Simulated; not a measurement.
# Mn2Pd2, a composed functional: a self-consistent calculation at fixed positions

Program: an electronic-structure code (development build), plane waves with its own PAW datasets. The cell is a known structure type with other elements put in, at an estimated volume. It was generated, and needn't be a real material.

## Input

Lengths are in Å, energies in eV and positions fractional. Keys for the starting density, mixing and convergence are left out.

```yaml
crystal:
  lattice:
    - [3.80709134, 0.0, 0.0]
    - [0.0, 3.80709134, 0.0]
    - [0.0, 0.0, 3.280229]
  atoms:
    - { symbol: Mn, position: [0.0, 0.0, 0.0] }
    - { symbol: Pd, position: [0.0, 0.5, 0.5] }
    - { symbol: Pd, position: [0.5, 0.0, 0.5] }
    - { symbol: Mn, position: [0.5, 0.5, 0.0] }
kpoints:
  mp_grid: { grid: [5, 5, 6], shift: [0.5, 0.5, 0.0] }
magnetization:
  spin_polarized: false
scf:
  occupations: { method: fermi_dirac }
  lower_state_search: "off"
hamiltonian:
  pseudopotentials: { kind: paw }
  xc:
    exchange: { pbe: { weight: 1.0, kappa: 0.931, mu: 0.2249 } }
    correlation: { pbe: { weight: 1.0, beta: 0.052 } }
basis:
  ecutwfc: 420
```

## Result

- Free energy: -21777.6740 eV per cell, -5444.4185 eV per atom (its zero depends on the PAW datasets)
- Energy extrapolated to zero smearing: -21777.5366 eV per cell
- Valence electrons: 66
- k-points at the start of the run: 24
- Spin: not polarised

Electrons near each atom are the smooth valence density's integral over a sphere (radii in Å: Mn 1.40, Pd 1.40). The spheres may overlap, only waves up to 11 Å⁻¹ are summed, and the values aren't ionic charges.

| Atom | Electrons |
|---|---|
| Mn 1 | 15.07 |
| Pd 2 | 17.86 |
| Pd 3 | 17.86 |
| Mn 4 | 15.07 |

Long-wave Fourier components of the smooth valence density, as its integral over the cell times exp(-iG·r), in electrons:

| h k l | d, Å | Re | Im |
|---|---|---|---|
| 0 0 1 | 3.280 | -2.83 | 0.00 |
| 1 1 0 | 2.692 | -1.79 | 0.00 |
| 1 -1 0 | 2.692 | -1.79 | 0.00 |
| 1 1 1 | 2.081 | 31.1 | 0.00 |
| 1 1 -1 | 2.081 | 31.1 | 0.00 |
| 1 -1 1 | 2.081 | 31.1 | 0.00 |
| 1 -1 -1 | 2.081 | 31.1 | 0.00 |
| 0 2 0 | 1.903 | 27.7 | 0.00 |
| 2 0 0 | 1.903 | 27.7 | 0.00 |
| 0 2 1 | 1.646 | 1.47 | 0.00 |
| 0 2 -1 | 1.646 | 1.47 | 0.00 |
| 2 0 1 | 1.646 | 1.47 | 0.00 |
| 2 0 -1 | 1.646 | 1.47 | 0.00 |
| 0 0 2 | 1.640 | 22.2 | 0.00 |

This state isn't known to be the ground state.
